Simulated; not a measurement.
# Se2ErK, PBE0: a self-consistent calculation at fixed positions

Program: an electronic-structure code (development build), plane waves with its own PAW datasets. The cell is a known structure type with other elements put in, at an estimated volume. It was generated, and needn't be a real material.

## Input

Lengths are in Å, energies in eV and positions fractional. Keys for the starting density, mixing and convergence are left out.

```yaml
crystal:
  lattice:
    - [4.292533, 0.0, 0.0]
    - [-2.146267, 3.717448, 0.0]
    - [-2.146267, 1.239149, 7.356686]
  atoms:
    - { symbol: Se, position: [0.23718, 0.76282, 0.71154] }
    - { symbol: Se, position: [0.76282, 0.23718, 0.28846] }
    - { symbol: Er, position: [0.5, 0.5, 0.5], spin: 3.0 }
    - { symbol: K, position: [0.0, 0.0, 0.0] }
kpoints:
  mp_grid: { grid: [5, 5, 3], shift: [0, 0, 0] }
magnetization:
  spin_polarized: true
scf:
  occupations: { method: cold, width: 0.1427 }
hamiltonian:
  pseudopotentials: { kind: paw }
  xc: pbe0
basis:
  ecutwfc: 420
```

## Result

- Free energy: -24572.7459 eV per cell, -6143.1865 eV per atom (its zero depends on the PAW datasets)
- Energy extrapolated to zero smearing: -24572.7459 eV per cell
- Valence electrons: 63
- k-points at the start of the run: 24
- Spin: collinear
- Total spin moment of the cell: about 3.0 μB

Electrons near each atom are the smooth valence density's integral over a sphere (radii in Å: Se 1.40, Er 1.40, K 1.40). The spheres may overlap, only waves up to 11 Å⁻¹ are summed, and the values aren't ionic charges. The spin moments are the program's own, from other spheres that don't overlap.

| Atom | Electrons | Spin moment, μB |
|---|---|---|
| Se 1 | 15.13 | -0.01 |
| Se 2 | 15.13 | -0.01 |
| Er 3 | 19.59 | 3.00 |
| K 4 | 7.85 | 0.00 |

Long-wave Fourier components of the smooth valence density, as its integral over the cell times exp(-iG·r), in electrons:

| h k l | d, Å | Re | Im |
|---|---|---|---|
| 0 0 1 | 7.357 | -19.3 | 0.00 |
| 0 0 2 | 3.678 | 0.12 | 0.00 |
| 0 1 0 | 3.666 | -8.07 | 0.00 |
| 1 0 0 | 3.666 | -8.07 | 0.00 |
| 1 -1 -1 | 3.666 | -8.07 | 0.00 |
| 1 0 -1 | 3.523 | -2.40 | 0.00 |
| 0 1 1 | 3.523 | -2.40 | 0.00 |
| 1 -1 0 | 3.523 | -2.40 | 0.00 |
| 0 1 -1 | 3.083 | 40.9 | 0.00 |
| 1 0 1 | 3.083 | 40.9 | 0.00 |
| 1 -1 -2 | 3.083 | 40.9 | 0.00 |
| 1 0 -2 | 2.843 | -0.72 | 0.00 |
| 1 -1 1 | 2.843 | -0.73 | 0.00 |
| 0 1 2 | 2.843 | -0.72 | 0.00 |

This state isn't known to be the ground state. A hybrid can settle in a wrong state on a partly filled d or f shell, so these values are doubtful.
